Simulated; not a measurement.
# NOCH3, a composed functional: a self-consistent calculation at fixed positions

Program: an electronic-structure code (development build), plane waves with its own PAW datasets. The system is an isolated atom, molecule or cluster in a periodic box.

## Input

Lengths are in Å, energies in eV and positions fractional. Keys for the starting density, mixing and convergence are left out.

```yaml
crystal:
  lattice:
    - [11.699908, 0.0, 0.0]
    - [0.0, 10.780598, 0.0]
    - [0.0, 0.0, 12.438485]
  atoms:
    - { symbol: "N", position: [0.582811166, 0.523802758, 0.446398818], spin: 1.0 }
    - { symbol: O, position: [0.528170684, 0.578341401, 0.526326172] }
    - { symbol: C, position: [0.465675881, 0.487572083, 0.580527082], spin: 1.0 }
    - { symbol: H, position: [0.591849417, 0.581357335, 0.384012757] }
    - { symbol: H, position: [0.515540257, 0.418642665, 0.615987243] }
    - { symbol: H, position: [0.408150583, 0.447982536, 0.527777866] }
kpoints:
  mp_grid: { grid: [1, 1, 1], shift: [0.0, 0.0, 0.0] }
magnetization:
  spin_polarized: true
scf:
  occupations: { method: fermi_dirac }
hamiltonian:
  pseudopotentials: { kind: paw }
  xc: { exchange: r2scan, correlation: pbesol }
basis:
  ecutwfc: 500
```

## Result

- Free energy: -1250.8530 eV per cell, -208.4755 eV per atom (its zero depends on the PAW datasets)
- Energy extrapolated to zero smearing: -1250.8530 eV per cell
- Valence electrons: 18
- k-points at the start of the run: 1
- Spin: collinear
- Total spin moment of the cell: about 0.0 μB

Electrons near each atom are the smooth valence density's integral over a sphere (radii in Å: N 1.02, O 0.95, C 1.06, H 0.66). The spheres may overlap, only waves up to 11 Å⁻¹ are summed, and the values aren't ionic charges. The spin moments are the program's own, from other spheres that don't overlap.

| Atom | Electrons | Spin moment, μB |
|---|---|---|
| N 1 | 5.36 | -0.18 |
| O 2 | 6.09 | -0.14 |
| C 3 | 4.55 | 0.17 |
| H 4 | 1.01 | 0.01 |
| H 5 | 0.94 | 0.00 |
| H 6 | 0.97 | 0.00 |

Long-wave Fourier components of the smooth valence density, as its integral over the cell times exp(-iG·r), in electrons:

| h k l | d, Å | Re | Im |
|---|---|---|---|
| 0 0 1 | 12.438 | -16.2 | 1.42 |
| 1 0 0 | 11.700 | -16.3 | 2.77 |
| 0 1 0 | 10.781 | -16.3 | 2.86 |
| 1 0 1 | 8.522 | 16.1 | -4.13 |
| 1 0 -1 | 8.522 | 13.4 | -0.97 |
| 0 1 1 | 8.147 | 15.2 | -4.03 |
| 0 1 -1 | 8.147 | 14.3 | -1.54 |
| 1 1 0 | 7.928 | 13.6 | -5.15 |
| 1 -1 0 | 7.928 | 15.9 | 0.16 |
| 1 1 1 | 6.686 | -13.9 | 6.42 |
| 1 1 -1 | 6.686 | -10.6 | 3.40 |
| 1 -1 1 | 6.686 | -15.3 | 0.97 |
| 1 -1 -1 | 6.686 | -13.5 | -1.58 |
| 0 0 2 | 6.219 | 11.8 | -2.24 |

This state isn't known to be the ground state.
